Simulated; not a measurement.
# TlHgN3O6, r2SCAN: a self-consistent calculation at fixed positions

Program: an electronic-structure code (development build), plane waves with its own PAW datasets. The cell is strained, with displaced atoms. It was generated, and needn't be a real material.

## Input

Lengths are in Å, energies in eV and positions fractional. Keys for the starting density, mixing and convergence are left out.

```yaml
crystal:
  lattice:
    - [5.462268, -0.012514, 0.057069]
    - [-0.012514, 5.381099, -0.062081]
    - [0.057069, -0.062081, 5.304084]
  atoms:
    - { symbol: Tl, position: [0.006268, 0.993254, 0.998565] }
    - { symbol: Hg, position: [0.513908, 0.504245, 0.501324] }
    - { symbol: "N", position: [0.998075, 0.502219, 0.497347] }
    - { symbol: "N", position: [0.496477, 0.002702, 0.50575] }
    - { symbol: "N", position: [0.502741, 0.495768, 0.002539] }
    - { symbol: O, position: [0.004717, 0.247274, 0.499944] }
    - { symbol: O, position: [0.005604, 0.757022, 0.503807] }
    - { symbol: O, position: [0.498966, 0.999567, 0.230197] }
    - { symbol: O, position: [0.496818, 0.988826, 0.766139] }
    - { symbol: O, position: [0.238776, 0.50566, 0.00033] }
    - { symbol: O, position: [0.765088, 0.500081, 0.004427] }
kpoints:
  mp_grid: { grid: [4, 4, 4], shift: [0.0, 0.5, 0.0] }
magnetization:
  spin_polarized: false
scf:
  occupations: { method: fermi_dirac, width: 0.0849 }
  lower_state_search: "off"
hamiltonian:
  pseudopotentials: { kind: paw }
  xc: r2scan
basis:
  ecutwfc: 500
```

## Result

- Free energy: -29825.0958 eV per cell, -2711.3723 eV per atom (its zero depends on the PAW datasets)
- Energy extrapolated to zero smearing: -29824.9304 eV per cell
- Valence electrons: 84
- k-points at the start of the run: 32
- Spin: not polarised

Electrons near each atom are the smooth valence density's integral over a sphere (radii in Å: Tl 1.40, Hg 1.40, N 1.02, O 0.95). The spheres may overlap, only waves up to 11 Å⁻¹ are summed, and the values aren't ionic charges.

| Atom | Electrons |
|---|---|
| Tl 1 | 11.09 |
| Hg 2 | 18.48 |
| N 3 | 5.18 |
| N 4 | 4.99 |
| N 5 | 4.92 |
| O 6 | 5.59 |
| O 7 | 5.60 |
| O 8 | 5.48 |
| O 9 | 5.58 |
| O 10 | 5.51 |
| O 11 | 5.52 |

Long-wave Fourier components of the smooth valence density, as its integral over the cell times exp(-iG·r), in electrons:

| h k l | d, Å | Re | Im |
|---|---|---|---|
| 1 0 0 | 5.461 | -10.1 | 0.61 |
| 0 1 0 | 5.380 | -10.6 | 1.31 |
| 0 0 1 | 5.302 | -9.58 | 0.19 |
| 1 0 1 | 3.845 | 9.80 | -1.33 |
| 1 -1 0 | 3.841 | 9.16 | -1.85 |
| 1 1 0 | 3.825 | 9.50 | -2.10 |
| 0 1 -1 | 3.821 | 11.1 | -0.24 |
| 1 0 -1 | 3.765 | 9.25 | -1.15 |
| 0 1 1 | 3.733 | 9.99 | 0.46 |
| 1 -1 1 | 3.158 | 1.46 | 0.44 |
| 1 1 -1 | 3.104 | 1.84 | 1.44 |
| 1 1 1 | 3.099 | 2.13 | 1.67 |
| 1 -1 -1 | 3.065 | 1.82 | 0.24 |
| 2 0 0 | 2.731 | 33.9 | -2.46 |

This state isn't known to be the ground state.
